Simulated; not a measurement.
# K4Ag2Sb2, PBE: a self-consistent calculation at fixed positions

Program: an electronic-structure code (development build), plane waves with its own PAW datasets. The cell matches entry 7209345 of the Crystallography Open Database, at 1.046 times its volume per atom.

## Input

Lengths are in Å, energies in eV and positions fractional. Keys for the starting density, mixing and convergence are left out.

```yaml
crystal:
  lattice:
    - [5.298738, 4.207523, 0.0]
    - [5.298738, -4.207523, 0.0]
    - [0.0, 0.0, -6.374728]
  atoms:
    - { symbol: K, position: [0.6822, 0.9744, 0.76] }
    - { symbol: K, position: [0.3178, 0.0256, 0.26] }
    - { symbol: K, position: [0.9744, 0.6822, 0.24] }
    - { symbol: K, position: [0.0256, 0.3178, 0.74] }
    - { symbol: Ag, position: [0.5023, 0.5023, 0.0] }
    - { symbol: Ag, position: [0.4977, 0.4977, 0.5] }
    - { symbol: Sb, position: [0.237, 0.763, 0.75] }
    - { symbol: Sb, position: [0.763, 0.237, 0.25] }
kpoints:
  mp_grid: { grid: [3, 3, 3], shift: [0.0, 0.0, 0.0] }
magnetization:
  spin_polarized: false
scf:
  occupations: { method: fermi_dirac }
  lower_state_search: "off"
hamiltonian:
  pseudopotentials: { kind: paw }
  xc: pbe
basis:
  ecutwfc: 420
```

## Result

- Free energy: -34304.5361 eV per cell, -4288.0670 eV per atom (its zero depends on the PAW datasets)
- Energy extrapolated to zero smearing: -34304.5356 eV per cell
- Valence electrons: 104
- k-points at the start of the run: 8
- Spin: not polarised

Electrons near each atom are the smooth valence density's integral over a sphere (radii in Å: K 1.40, Ag 1.40, Sb 1.40). The spheres may overlap, only waves up to 11 Å⁻¹ are summed, and the values aren't ionic charges.

| Atom | Electrons |
|---|---|
| K 1 | 7.83 |
| K 2 | 7.83 |
| K 3 | 7.83 |
| K 4 | 7.83 |
| Ag 5 | 18.02 |
| Ag 6 | 18.02 |
| Sb 7 | 13.15 |
| Sb 8 | 13.15 |

Long-wave Fourier components of the smooth valence density, as the integral over the cell of the density times exp(-iG·r), in electrons:

| h k l | d, Å | Re | Im |
|---|---|---|---|
| 0 1 0 | 6.590 | -23.7 | 0.00 |
| 1 0 0 | 6.590 | -23.7 | 0.00 |
| 1 1 0 | 5.299 | 42.4 | 0.00 |
| 0 1 1 | 4.582 | -13.6 | 1.35 |
| 0 1 -1 | 4.582 | 13.6 | 1.35 |
| 1 0 1 | 4.582 | 13.6 | 1.35 |
| 1 0 -1 | 4.582 | -13.6 | 1.35 |
| 1 -1 0 | 4.207 | 1.39 | 0.00 |
| 1 1 1 | 4.075 | 0.00 | 0.45 |
| 1 1 -1 | 4.075 | 0.00 | 0.45 |
| 1 -1 1 | 3.512 | -18.7 | 0.00 |
| 1 -1 -1 | 3.512 | 18.7 | 0.00 |
| 0 2 0 | 3.295 | 11.3 | 0.00 |
| 2 0 0 | 3.295 | 11.3 | 0.00 |

This state isn't known to be the ground state.
